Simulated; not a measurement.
# Cu2P2Yb, r2SCAN: a self-consistent calculation at fixed positions

Program: an electronic-structure code (development build), plane waves with its own PAW datasets. The cell is a known structure type with other elements put in, at an estimated volume. It was generated, and needn't be a real material.

## Input

Lengths are in Å, energies in eV and positions fractional. Keys for the starting density, mixing and convergence are left out.

```yaml
crystal:
  lattice:
    - [1.97640171, 3.42322595, 0.0]
    - [-1.97640171, 3.42322595, 0.0]
    - [0.0, 0.0, 6.60661876]
  atoms:
    - { symbol: Cu, position: [0.3333, 0.3334, 0.634] }
    - { symbol: Cu, position: [0.6667, 0.6666, 0.366] }
    - { symbol: P, position: [0.3333, 0.3334, 0.2589] }
    - { symbol: P, position: [0.6667, 0.6666, 0.7411] }
    - { symbol: Yb, position: [0.0, 0.0, 0.0] }
kpoints:
  mp_grid: { grid: [5, 5, 3], shift: [0.0, 0.0, 0.0] }
magnetization:
  spin_polarized: false
scf:
  occupations: { method: fermi_dirac, width: 0.0742 }
  lower_state_search: standard
hamiltonian:
  pseudopotentials: { kind: paw }
  xc: r2scan
basis:
  ecutwfc: 500
```

## Result

- Free energy: -28590.1315 eV per cell, -5718.0263 eV per atom (its zero depends on the PAW datasets)
- Energy extrapolated to zero smearing: -28590.0867 eV per cell
- Valence electrons: 72
- k-points at the start of the run: 24
- Spin: not polarised

Electrons near each atom are the smooth valence density's integral over a sphere (radii in Å: Cu 1.40, P 1.39, Yb 1.40). The spheres may overlap, only waves up to 11 Å⁻¹ are summed, and the values aren't ionic charges.

| Atom | Electrons |
|---|---|
| Cu 1 | 18.61 |
| Cu 2 | 18.61 |
| P 3 | 4.65 |
| P 4 | 4.65 |
| Yb 5 | 22.04 |

Long-wave Fourier components of the smooth valence density, as its integral over the cell times exp(-iG·r), in electrons:

| h k l | d, Å | Re | Im |
|---|---|---|---|
| 0 0 1 | 6.607 | -2.46 | 0.00 |
| 0 1 0 | 3.423 | -0.05 | 0.00 |
| 1 0 0 | 3.423 | -0.03 | 0.00 |
| 1 1 0 | 3.423 | -0.03 | 0.00 |
| 0 0 2 | 3.303 | 9.53 | 0.00 |
| 0 1 1 | 3.039 | 42.0 | 0.00 |
| 0 1 -1 | 3.039 | 10.6 | 0.00 |
| 1 0 1 | 3.039 | 42.0 | 0.00 |
| 1 0 -1 | 3.039 | 10.6 | 0.00 |
| 1 1 1 | 3.039 | 10.6 | 0.00 |
| 1 1 -1 | 3.039 | 42.0 | 0.00 |
| 0 1 2 | 2.377 | -5.67 | 0.00 |
| 0 1 -2 | 2.377 | 38.3 | 0.00 |
| 1 0 2 | 2.377 | -5.68 | 0.00 |

This state isn't known to be the ground state.
